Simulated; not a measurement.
# La2Rb2O4, r2SCAN: a self-consistent calculation at fixed positions

Program: an electronic-structure code (development build), plane waves with its own PAW datasets. The cell is strained, with displaced atoms. It was generated, and needn't be a real material.

## Input

Lengths are in Å, energies in eV and positions fractional. Keys for the starting density, mixing and convergence are left out.

```yaml
crystal:
  lattice:
    - [5.546131, 3.190457, -0.051777]
    - [-1.851824, 3.195851, 0.002953]
    - [-0.046357, -2.151359, 6.496818]
  atoms:
    - { symbol: La, position: [0.263008, 0.83203, 0.525232] }
    - { symbol: La, position: [0.74696, 0.137585, 0.47911] }
    - { symbol: Rb, position: [0.993288, 0.016384, 0.946814] }
    - { symbol: Rb, position: [0.464054, 0.53074, 0.016749] }
    - { symbol: O, position: [0.17817, 0.409253, 0.667039] }
    - { symbol: O, position: [0.590983, 0.823547, 0.660989] }
    - { symbol: O, position: [0.35299, 0.196187, 0.328455] }
    - { symbol: O, position: [0.918716, 0.625758, 0.325898] }
kpoints:
  mp_grid: { grid: [3, 5, 3], shift: [0.0, 0.5, 0.5] }
magnetization:
  spin_polarized: false
scf:
  occupations: { method: fermi_dirac }
  lower_state_search: "off"
hamiltonian:
  pseudopotentials: { kind: paw }
  xc: r2scan
basis:
  ecutwfc: 500
```

## Result

- Free energy: -21368.8378 eV per cell, -2671.1047 eV per atom (its zero depends on the PAW datasets)
- Energy extrapolated to zero smearing: -21368.8378 eV per cell
- Valence electrons: 64
- k-points at the start of the run: 23
- Spin: not polarised

Electrons near each atom are the smooth valence density's integral over a sphere (radii in Å: La 1.40, Rb 1.40, O 0.95). The spheres may overlap, only waves up to 11 Å⁻¹ are summed, and the values aren't ionic charges.

| Atom | Electrons |
|---|---|
| La 1 | 8.70 |
| La 2 | 8.30 |
| Rb 3 | 7.49 |
| Rb 4 | 7.51 |
| O 5 | 5.77 |
| O 6 | 5.74 |
| O 7 | 5.67 |
| O 8 | 5.66 |

Long-wave Fourier components of the smooth valence density, as the integral over the cell of the density times exp(-iG·r), in electrons:

| h k l | d, Å | Re | Im |
|---|---|---|---|
| 0 0 1 | 6.489 | -14.3 | 1.48 |
| 1 0 0 | 6.297 | -1.47 | -5.40 |
| 1 0 -1 | 4.983 | -0.96 | 1.22 |
| 1 0 1 | 4.164 | 2.96 | -0.03 |
| 0 1 0 | 3.554 | 2.10 | 1.70 |
| 0 1 -1 | 3.551 | -0.84 | -2.62 |
| 0 0 2 | 3.244 | 6.69 | 1.03 |
| 1 -1 0 | 3.165 | 3.53 | 4.24 |
| 1 1 -1 | 3.156 | 7.03 | -3.96 |
| 2 0 0 | 3.148 | -0.15 | 3.42 |
| 1 0 -2 | 3.119 | 1.68 | -5.40 |
| 2 0 -1 | 3.054 | 1.64 | 2.88 |
| 1 -1 1 | 3.034 | -1.27 | 1.12 |
| 1 1 0 | 3.029 | -1.91 | 3.00 |

This state isn't known to be the ground state.
